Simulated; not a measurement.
# Pb6I2Pt2, HSE06: a self-consistent calculation at fixed positions

Program: an electronic-structure code (development build), plane waves with its own PAW datasets. The cell is a known structure type with other elements put in, then strained and with its atoms displaced. It was generated, and needn't be a real material.

## Input

Lengths are in Å, energies in eV and positions fractional. Keys for the starting density, mixing and convergence are left out.

```yaml
crystal:
  lattice:
    - [3.830257, 6.476471, 0.11039]
    - [-3.620246, 6.355221, -0.032641]
    - [0.127284, 0.039947, 6.68563]
  atoms:
    - { symbol: Pb, position: [0.154111, 0.164311, 0.258168] }
    - { symbol: Pb, position: [0.837062, 0.339871, 0.746423] }
    - { symbol: Pb, position: [0.685565, 0.158125, 0.251984] }
    - { symbol: Pb, position: [0.843019, 0.847774, 0.746915] }
    - { symbol: Pb, position: [0.156362, 0.676403, 0.252004] }
    - { symbol: Pb, position: [0.336983, 0.83285, 0.752091] }
    - { symbol: I, position: [0.678316, 0.667996, 0.242459] }
    - { symbol: I, position: [0.339472, 0.326426, 0.762629] }
    - { symbol: Pt, position: [0.997111, 0.995747, 0.003491] }
    - { symbol: Pt, position: [0.992836, 0.007882, 0.482562] }
kpoints:
  mp_grid: { grid: [2, 2, 2], shift: [0, 0, 0] }
magnetization:
  spin_polarized: false
scf:
  occupations: { method: gaussian, width: 0.1245 }
hamiltonian:
  pseudopotentials: { kind: paw }
  xc: hse06
basis:
  ecutwfc: 420
```

## Result

The hybrid ran on the mesh above. Its free energy and density were then corrected to a 3×3×3 mesh, by adding the change that a PBE run showed between the two meshes.

- Free energy: -111546.4585 eV per cell, -11154.6458 eV per atom (its zero depends on the PAW datasets)
- Valence electrons: 154
- k-points at the start of the run: 8
- Spin: not polarised

Electrons near each atom are the smooth valence density's integral over a sphere (radii in Å: Pb 1.40, I 1.40, Pt 1.40). The spheres may overlap, only waves up to 11 Å⁻¹ are summed, and the values aren't ionic charges.

| Atom | Electrons |
|---|---|
| Pb 1 | 12.04 |
| Pb 2 | 11.94 |
| Pb 3 | 12.08 |
| Pb 4 | 12.02 |
| Pb 5 | 12.04 |
| Pb 6 | 11.91 |
| I 7 | 15.06 |
| I 8 | 15.05 |
| Pt 9 | 17.32 |
| Pt 10 | 17.40 |

Long-wave Fourier components of the smooth valence density, as its integral over the cell times exp(-iG·r), in electrons:

| h k l | d, Å | Re | Im |
|---|---|---|---|
| 0 0 1 | 6.682 | 0.75 | -2.18 |
| 1 0 0 | 6.530 | 32.9 | 3.00 |
| 1 1 0 | 6.413 | 30.2 | 0.72 |
| 0 1 0 | 6.349 | 31.4 | -0.18 |
| 1 0 1 | 4.764 | 5.76 | -5.83 |
| 0 1 -1 | 4.666 | -7.24 | 3.53 |
| 1 1 1 | 4.653 | -6.22 | -0.51 |
| 1 1 -1 | 4.601 | 4.77 | 3.07 |
| 1 0 -1 | 4.582 | -8.40 | 4.18 |
| 0 1 1 | 4.542 | 5.34 | -0.91 |
| 2 1 0 | 3.760 | 32.3 | 1.30 |
| 1 -1 0 | 3.722 | 31.9 | 0.69 |
| 1 2 0 | 3.657 | 31.8 | 2.09 |
| 0 0 2 | 3.341 | -47.2 | 3.56 |

This state isn't known to be the ground state.
